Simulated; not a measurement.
# ZrF6Li2BaNa4As2, a composed functional: a self-consistent calculation at fixed positions

Program: an electronic-structure code (development build), plane waves with its own PAW datasets. The cell is a stack of two films. It was generated, and needn't be a real material.

## Input

Lengths are in Å, energies in eV and positions fractional. Keys for the starting density, mixing and convergence are left out.

```yaml
crystal:
  lattice:
    - [5.253158, -0.059743, 0.096371]
    - [2.678316, -5.012017, 0.169223]
    - [0.275534, -0.399595, 15.664905]
  atoms:
    - { symbol: Zr, position: [0.612223, 0.856661, 0.161091] }
    - { symbol: F, position: [0.918058, 0.5471, 0.218976] }
    - { symbol: F, position: [0.26967, 0.875676, 0.216331] }
    - { symbol: F, position: [0.608123, 0.19928, 0.217979] }
    - { symbol: F, position: [0.936011, 0.85627, 0.090774] }
    - { symbol: F, position: [0.24227, 0.227323, 0.097449] }
    - { symbol: F, position: [0.600716, 0.532933, 0.087866] }
    - { symbol: Li, position: [0.927733, 0.217468, 0.028642] }
    - { symbol: Li, position: [0.250579, 0.531106, 0.032789] }
    - { symbol: Ba, position: [0.451826, 0.164213, 0.612085] }
    - { symbol: Na, position: [0.816537, 0.478737, 0.727954] }
    - { symbol: Na, position: [0.130249, 0.841014, 0.489668] }
    - { symbol: As, position: [0.466608, 0.182717, 0.800432] }
    - { symbol: As, position: [0.444311, 0.1859, 0.417124] }
    - { symbol: Na, position: [0.808403, 0.507911, 0.337671] }
    - { symbol: Na, position: [0.12692, 0.852866, 0.876767] }
kpoints:
  mp_grid: { grid: [4, 4, 2], shift: [0.5, 0.5, 0.0] }
magnetization:
  spin_polarized: false
scf:
  occupations: { method: fermi_dirac }
  lower_state_search: "off"
hamiltonian:
  pseudopotentials: { kind: paw }
  xc: { exchange: r2scan, correlation: pbe }
basis:
  ecutwfc: 500
```

## Result

- Free energy: -31122.0914 eV per cell, -1945.1307 eV per atom (its zero depends on the PAW datasets)
- Energy extrapolated to zero smearing: -31121.9952 eV per cell
- Valence electrons: 136
- k-points at the start of the run: 16
- Spin: not polarised

Electrons near each atom are the smooth valence density's integral over a sphere (radii in Å: Zr 1.40, F 0.96, Li 1.40, Ba 1.40, Na 1.40, As 1.40). The spheres may overlap, only waves up to 11 Å⁻¹ are summed, and the values aren't ionic charges.

| Atom | Electrons |
|---|---|
| Zr 1 | 10.28 |
| F 2 | 6.81 |
| F 3 | 6.76 |
| F 4 | 6.69 |
| F 5 | 6.80 |
| F 6 | 6.75 |
| F 7 | 6.74 |
| Li 8 | 2.66 |
| Li 9 | 2.85 |
| Ba 10 | 7.41 |
| Na 11 | 8.20 |
| Na 12 | 8.18 |
| As 13 | 13.88 |
| As 14 | 13.81 |
| Na 15 | 8.38 |
| Na 16 | 8.14 |

Long-wave Fourier components of the smooth valence density, as its integral over the cell times exp(-iG·r), in electrons:

| h k l | d, Å | Re | Im |
|---|---|---|---|
| 0 0 1 | 15.643 | 9.61 | -23.2 |
| 0 0 2 | 7.822 | -16.9 | -10.7 |
| 0 0 3 | 5.214 | -29.5 | -25.6 |
| 0 1 0 | 4.977 | 9.63 | -12.2 |
| 0 1 1 | 4.811 | 10.4 | 13.1 |
| 1 1 0 | 4.683 | -17.6 | 10.2 |
| 0 1 -1 | 4.676 | -12.2 | 7.48 |
| 1 0 0 | 4.605 | -17.1 | -0.93 |
| 1 1 1 | 4.555 | -2.76 | 2.22 |
| 1 0 1 | 4.427 | 15.1 | 1.93 |
| 1 1 -1 | 4.421 | 14.0 | -10.5 |
| 1 0 -1 | 4.408 | -2.04 | 3.89 |
| 0 1 2 | 4.296 | 17.7 | 7.63 |
| 1 1 2 | 4.118 | 8.90 | 14.9 |

This state isn't known to be the ground state.
